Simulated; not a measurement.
# Cr2F4, HSE06: a self-consistent calculation at fixed positions

Program: an electronic-structure code (development build), plane waves with its own PAW datasets. The cell matches entry 9009095 of the Crystallography Open Database, at 1.038 times its volume per atom.

## Input

Lengths are in Å, energies in eV and positions fractional. Keys for the starting density, mixing and convergence are left out.

```yaml
crystal:
  lattice:
    - [4.790497, 0.0, 0.0]
    - [0.0, 4.776324, 0.0]
    - [-0.401685, 0.0, 3.52552]
  atoms:
    - { symbol: Cr, position: [0.0, 0.0, 0.0], spin: 3.0 }
    - { symbol: Cr, position: [0.5, 0.5, 0.5], spin: 3.0 }
    - { symbol: F, position: [0.297, 0.297, 0.044] }
    - { symbol: F, position: [0.203, 0.797, 0.456] }
    - { symbol: F, position: [0.703, 0.703, 0.956] }
    - { symbol: F, position: [0.797, 0.203, 0.544] }
kpoints:
  mp_grid: { grid: [2, 2, 3], shift: [0, 0, 0] }
magnetization:
  spin_polarized: true
scf:
  occupations: { method: fermi_dirac, width: 0.0235 }
  lower_state_search: full
hamiltonian:
  pseudopotentials: { kind: paw }
  xc: hse06
basis:
  ecutwfc: 420
```

## Result

The hybrid ran on the mesh above. Its free energy and density were then corrected to a 4×4×5 mesh, by adding the change that a PBE run showed between the two meshes.

- Free energy: -9991.1370 eV per cell, -1665.1895 eV per atom (its zero depends on the PAW datasets)
- Valence electrons: 56
- Spin: collinear
- Total spin moment of the cell: about 0.0 μB

Electrons near each atom are the smooth valence density's integral over a sphere (radii in Å: Cr 1.40, F 0.96). The spheres may overlap, only waves up to 11 Å⁻¹ are summed, and the values aren't ionic charges. The spin moments are the program's own, from other spheres that don't overlap.

| Atom | Electrons | Spin moment, μB |
|---|---|---|
| Cr 1 | 13.20 | -3.16 |
| Cr 2 | 13.20 | 3.16 |
| F 3 | 6.78 | 0.01 |
| F 4 | 6.78 | -0.01 |
| F 5 | 6.78 | 0.01 |
| F 6 | 6.78 | -0.01 |

Long-wave Fourier components of the smooth valence density, as its integral over the cell times exp(-iG·r), in electrons:

| h k l | d, Å | Re | Im |
|---|---|---|---|
| 1 1 0 | 3.372 | 21.9 | 0.00 |
| 1 -1 0 | 3.372 | 21.9 | 0.00 |
| 1 0 -1 | 3.000 | 18.2 | 0.00 |
| 0 1 1 | 2.837 | 12.1 | 0.00 |
| 0 1 -1 | 2.837 | 12.1 | 0.00 |
| 1 0 1 | 2.691 | 6.31 | 0.00 |
| 1 1 -1 | 2.541 | -19.0 | 0.00 |
| 1 -1 -1 | 2.541 | 19.0 | 0.00 |
| 0 2 0 | 2.388 | 0.27 | 0.00 |
| 2 0 0 | 2.380 | 0.27 | 0.00 |
| 1 1 1 | 2.345 | -15.1 | 0.00 |
| 1 -1 1 | 2.345 | 15.1 | 0.00 |
| 1 2 0 | 2.135 | 9.24 | 0.00 |
| 1 -2 0 | 2.135 | -9.24 | 0.00 |

This state isn't known to be the ground state. A hybrid can settle in a wrong state on a partly filled d or f shell, so these values are doubtful.
